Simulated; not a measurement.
# I2Li2O4H8, r2SCAN: a self-consistent calculation at fixed positions

Program: an electronic-structure code (development build), plane waves with its own PAW datasets. The cell is strained, with displaced atoms. It was generated, and needn't be a real material.

## Input

Lengths are in Å, energies in eV and positions fractional. Keys for the starting density, mixing and convergence are left out.

```yaml
crystal:
  lattice:
    - [5.070288, 0.081442, 0.044054]
    - [2.577312, 6.193707, 0.102854]
    - [1.140678, 3.114171, 6.332484]
  atoms:
    - { symbol: I, position: [0.267714, 0.126874, 0.220655] }
    - { symbol: I, position: [0.754876, 0.867299, 0.783439] }
    - { symbol: Li, position: [0.290617, 0.410626, 0.474291] }
    - { symbol: Li, position: [0.703846, 0.60476, 0.521133] }
    - { symbol: O, position: [0.977474, 0.709558, 0.307584] }
    - { symbol: O, position: [0.025563, 0.289771, 0.690438] }
    - { symbol: O, position: [0.61704, 0.466183, 0.316185] }
    - { symbol: O, position: [0.394658, 0.514166, 0.688286] }
    - { symbol: H, position: [0.974077, 0.712048, 0.168538] }
    - { symbol: H, position: [0.017237, 0.280115, 0.835891] }
    - { symbol: H, position: [0.070009, 0.807776, 0.287496] }
    - { symbol: H, position: [0.927748, 0.177196, 0.715292] }
    - { symbol: H, position: [0.567703, 0.631234, 0.169411] }
    - { symbol: H, position: [0.4214, 0.38546, 0.820091] }
    - { symbol: H, position: [0.726719, 0.359719, 0.264673] }
    - { symbol: H, position: [0.268719, 0.63138, 0.741003] }
kpoints:
  mp_grid: { grid: [4, 4, 3], shift: [0.0, 0.0, 0.5] }
magnetization:
  spin_polarized: false
scf:
  occupations: { method: gaussian, width: 0.1694 }
  lower_state_search: "off"
hamiltonian:
  pseudopotentials: { kind: paw }
  xc: r2scan
basis:
  ecutwfc: 500
```

## Result

- Free energy: -17875.3758 eV per cell, -1117.2110 eV per atom (its zero depends on the PAW datasets)
- Energy extrapolated to zero smearing: -17875.3758 eV per cell
- Valence electrons: 72
- k-points at the start of the run: 26
- Spin: not polarised

Electrons near each atom are the smooth valence density's integral over a sphere (radii in Å: I 1.40, Li 1.40, O 0.95, H 0.66). The spheres may overlap, only waves up to 11 Å⁻¹ are summed, and the values aren't ionic charges.

| Atom | Electrons |
|---|---|
| I 1 | 15.16 |
| I 2 | 15.15 |
| Li 3 | 3.52 |
| Li 4 | 3.36 |
| O 5 | 6.11 |
| O 6 | 6.00 |
| O 7 | 6.02 |
| O 8 | 6.09 |
| H 9 | 0.99 |
| H 10 | 0.95 |
| H 11 | 1.25 |
| H 12 | 0.99 |
| H 13 | 0.81 |
| H 14 | 1.22 |
| H 15 | 1.23 |
| H 16 | 1.01 |

Long-wave Fourier components of the smooth valence density, as its integral over the cell times exp(-iG·r), in electrons:

| h k l | d, Å | Re | Im |
|---|---|---|---|
| 0 0 1 | 6.281 | -6.65 | -0.10 |
| 0 1 1 | 5.560 | 2.41 | 0.05 |
| 0 1 0 | 5.490 | 0.19 | -0.12 |
| 1 0 0 | 4.649 | 1.33 | 0.24 |
| 1 1 0 | 4.435 | -14.4 | 1.42 |
| 1 1 1 | 4.412 | -17.0 | 1.27 |
| 1 0 -1 | 3.773 | 15.6 | -1.22 |
| 1 0 1 | 3.702 | -15.0 | 1.54 |
| 0 1 2 | 3.488 | -18.0 | 0.38 |
| 0 1 -1 | 3.436 | 17.7 | 0.84 |
| 1 2 1 | 3.225 | -0.45 | 0.82 |
| 1 1 -1 | 3.147 | 5.39 | -0.47 |
| 0 0 2 | 3.141 | -32.4 | 0.74 |
| 1 1 2 | 3.122 | 0.20 | -0.83 |

This state isn't known to be the ground state.
